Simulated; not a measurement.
# K2La2Ti2O7, a composed functional: a self-consistent calculation at fixed positions

Program: an electronic-structure code (development build), plane waves with its own PAW datasets. The cell is a crystal's, with a point defect. It was generated, and needn't be a real material.

## Input

Lengths are in Å, energies in eV and positions fractional. Keys for the starting density, mixing and convergence are left out.

```yaml
crystal:
  lattice:
    - [3.913662, 0.110731, 0.070384]
    - [0.110731, 3.90626, 0.037568]
    - [0.246785, 0.131723, 14.109972]
  atoms:
    - { symbol: K, position: [0.23041, 0.228611, 0.595943] }
    - { symbol: K, position: [0.796352, 0.73911, 0.405486] }
    - { symbol: La, position: [0.184341, 0.211757, 0.900779] }
    - { symbol: La, position: [0.785379, 0.761491, 0.109326] }
    - { symbol: Ti, position: [0.78157, 0.754478, 0.742902] }
    - { symbol: Ti, position: [0.29453, 0.239145, 0.261284] }
    - { symbol: O, position: [0.753728, 0.221953, 0.775986] }
    - { symbol: O, position: [0.244862, 0.726137, 0.768075] }
    - { symbol: O, position: [0.271925, 0.762635, 0.21977] }
    - { symbol: O, position: [0.753047, 0.245688, 0.231499] }
    - { symbol: O, position: [0.74669, 0.78153, 0.606211] }
    - { symbol: O, position: [0.236881, 0.230856, 0.08523] }
    - { symbol: O, position: [0.774128, 0.731343, 0.926849] }
kpoints:
  mp_grid: { grid: [5, 5, 2], shift: [0.0, 0.5, 0.0] }
magnetization:
  spin_polarized: false
scf:
  occupations: { method: fermi_dirac }
  lower_state_search: "off"
hamiltonian:
  pseudopotentials: { kind: paw }
  xc: { exchange: pbe, correlation: lda }
total_charge: -1
basis:
  ecutwfc: 420
```

## Result

- Free energy: -24827.0471 eV per cell, -1909.7729 eV per atom (its zero depends on the PAW datasets)
- Energy extrapolated to zero smearing: -24826.9489 eV per cell
- Valence electrons: 107
- k-points at the start of the run: 26
- Spin: not polarised

Electrons near each atom are the smooth valence density's integral over a sphere (radii in Å: K 1.40, La 1.40, Ti 1.40, O 0.95). The spheres may overlap, only waves up to 11 Å⁻¹ are summed, and the values aren't ionic charges.

| Atom | Electrons |
|---|---|
| K 1 | 7.92 |
| K 2 | 7.92 |
| La 3 | 8.23 |
| La 4 | 8.24 |
| Ti 5 | 11.78 |
| Ti 6 | 11.48 |
| O 7 | 5.77 |
| O 8 | 5.77 |
| O 9 | 5.77 |
| O 10 | 5.78 |
| O 11 | 5.65 |
| O 12 | 5.64 |
| O 13 | 5.65 |

Long-wave Fourier components of the smooth valence density, as its integral over the cell times exp(-iG·r), in electrons:

| h k l | d, Å | Re | Im |
|---|---|---|---|
| 0 0 1 | 14.102 | 9.98 | 2.86 |
| 0 0 2 | 7.051 | -25.4 | -6.20 |
| 0 0 3 | 4.700 | -4.97 | 4.89 |
| 1 0 0 | 3.907 | 6.19 | 5.25 |
| 0 1 0 | 3.901 | 4.82 | 5.14 |
| 1 0 1 | 3.799 | -9.40 | 1.48 |
| 0 1 1 | 3.777 | -11.3 | -3.00 |
| 0 1 -1 | 3.743 | 11.9 | -3.98 |
| 1 0 -1 | 3.732 | 13.3 | -8.42 |
| 0 0 4 | 3.525 | 6.10 | -0.74 |
| 1 0 2 | 3.469 | -0.44 | 2.85 |
| 0 1 2 | 3.439 | -1.95 | -0.88 |
| 0 1 -2 | 3.389 | 0.76 | 3.53 |
| 1 0 -2 | 3.368 | 7.03 | -0.82 |

This state isn't known to be the ground state.
